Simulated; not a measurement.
# BaRu2Os2, a composed functional: a self-consistent calculation at fixed positions

Program: an electronic-structure code (development build), plane waves with its own PAW datasets. The cell is a known structure type with other elements put in, then strained and with its atoms displaced. It was generated, and needn't be a real material.

## Input

Lengths are in Å, energies in eV and positions fractional. Keys for the starting density, mixing and convergence are left out.

```yaml
crystal:
  lattice:
    - [0.015376, 4.134012, -0.002142]
    - [4.124543, 0.015376, -0.007392]
    - [2.078577, 2.077191, -4.847765]
  atoms:
    - { symbol: Ba, position: [0.985308, 0.988713, 0.017254] }
    - { symbol: Ru, position: [0.777413, 0.241202, 0.495512] }
    - { symbol: Ru, position: [0.266302, 0.772392, 0.486959] }
    - { symbol: Os, position: [0.358223, 0.390832, 0.256967] }
    - { symbol: Os, position: [0.618905, 0.565747, 0.759736] }
kpoints:
  mp_grid: { grid: [5, 5, 4], shift: [0.0, 0.0, 0.5] }
magnetization:
  spin_polarized: false
scf:
  occupations: { method: fermi_dirac, width: 0.0175 }
  lower_state_search: "off"
hamiltonian:
  pseudopotentials: { kind: paw }
  xc: { exchange: r2scan, correlation: pbesol }
basis:
  ecutwfc: 500
```

## Result

- Free energy: -40587.6137 eV per cell, -8117.5227 eV per atom (its zero depends on the PAW datasets)
- Energy extrapolated to zero smearing: -40587.6113 eV per cell
- Valence electrons: 74
- k-points at the start of the run: 50
- Spin: not polarised

Electrons near each atom are the smooth valence density's integral over a sphere (radii in Å: Ba 1.40, Ru 1.40, Os 1.40). The spheres may overlap, only waves up to 11 Å⁻¹ are summed, and the values aren't ionic charges.

| Atom | Electrons |
|---|---|
| Ba 1 | 7.70 |
| Ru 2 | 15.96 |
| Ru 3 | 15.85 |
| Os 4 | 15.72 |
| Os 5 | 15.46 |

Long-wave Fourier components of the smooth valence density, as its integral over the cell times exp(-iG·r), in electrons:

| h k l | d, Å | Re | Im |
|---|---|---|---|
| 0 0 1 | 4.843 | -19.4 | -2.12 |
| 1 0 1 | 3.804 | -12.9 | -0.29 |
| 1 0 0 | 3.801 | -9.41 | -0.75 |
| 0 1 1 | 3.800 | -8.41 | -1.21 |
| 0 1 0 | 3.790 | -11.6 | -2.33 |
| 1 1 1 | 2.931 | 1.71 | 5.31 |
| 1 -1 0 | 2.909 | 1.62 | 0.74 |
| 0 1 2 | 2.547 | 15.8 | 0.08 |
| 1 0 2 | 2.546 | 13.9 | -0.68 |
| 1 0 -1 | 2.543 | 13.0 | 1.81 |
| 0 1 -1 | 2.538 | 7.90 | 2.04 |
| 1 1 2 | 2.511 | 15.6 | -1.53 |
| 1 1 0 | 2.504 | 20.8 | -1.87 |
| 1 -1 -1 | 2.496 | 14.1 | -2.07 |

This state isn't known to be the ground state.
